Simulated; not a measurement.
# Zr3In, revPBE: a self-consistent calculation at fixed positions

Program: an electronic-structure code (development build), plane waves with its own PAW datasets. The cell matches entry 1539279 of the Crystallography Open Database, at 1.006 times its volume per atom.

## Input

Lengths are in Å, energies in eV and positions fractional. Keys for the starting density, mixing and convergence are left out.

```yaml
crystal:
  lattice:
    - [4.469097, 0.0, 0.0]
    - [0.0, 4.469097, 0.0]
    - [0.0, 0.0, 4.469097]
  atoms:
    - { symbol: Zr, position: [0.0, 0.5, 0.5] }
    - { symbol: Zr, position: [0.5, 0.0, 0.5] }
    - { symbol: Zr, position: [0.5, 0.5, 0.0] }
    - { symbol: In, position: [0.0, 0.0, 0.0] }
kpoints:
  mp_grid: { grid: [4, 4, 4], shift: [0.0, 0.0, 0.0] }
magnetization:
  spin_polarized: false
scf:
  occupations: { method: methfessel_paxton, width: 0.0249 }
  lower_state_search: "off"
hamiltonian:
  pseudopotentials: { kind: paw }
  xc: revpbe
basis:
  ecutwfc: 420
```

## Result

- Free energy: -18170.8210 eV per cell, -4542.7052 eV per atom (its zero depends on the PAW datasets)
- Energy extrapolated to zero smearing: -18170.8213 eV per cell
- Valence electrons: 49
- k-points at the start of the run: 10
- Spin: not polarised

Electrons near each atom are the smooth valence density's integral over a sphere (radii in Å: Zr 1.40, In 1.40). The spheres may overlap, only waves up to 11 Å⁻¹ are summed, and the values aren't ionic charges.

| Atom | Electrons |
|---|---|
| Zr 1 | 10.07 |
| Zr 2 | 10.07 |
| Zr 3 | 10.07 |
| In 4 | 11.66 |

Long-wave Fourier components of the smooth valence density, as its integral over the cell times exp(-iG·r), in electrons:

| h k l | d, Å | Re | Im |
|---|---|---|---|
| 0 0 1 | 4.469 | 1.42 | 0.00 |
| 0 1 0 | 4.469 | 1.42 | 0.00 |
| 1 0 0 | 4.469 | 1.42 | 0.00 |
| 0 1 1 | 3.160 | 1.74 | 0.00 |
| 0 1 -1 | 3.160 | 1.74 | 0.00 |
| 1 0 1 | 3.160 | 1.74 | 0.00 |
| 1 0 -1 | 3.160 | 1.74 | 0.00 |
| 1 1 0 | 3.160 | 1.74 | 0.00 |
| 1 -1 0 | 3.160 | 1.74 | 0.00 |
| 1 1 1 | 2.580 | 21.0 | 0.00 |
| 1 1 -1 | 2.580 | 21.0 | 0.00 |
| 1 -1 1 | 2.580 | 21.0 | 0.00 |
| 1 -1 -1 | 2.580 | 21.0 | 0.00 |
| 0 0 2 | 2.235 | 17.1 | 0.00 |

This state isn't known to be the ground state.
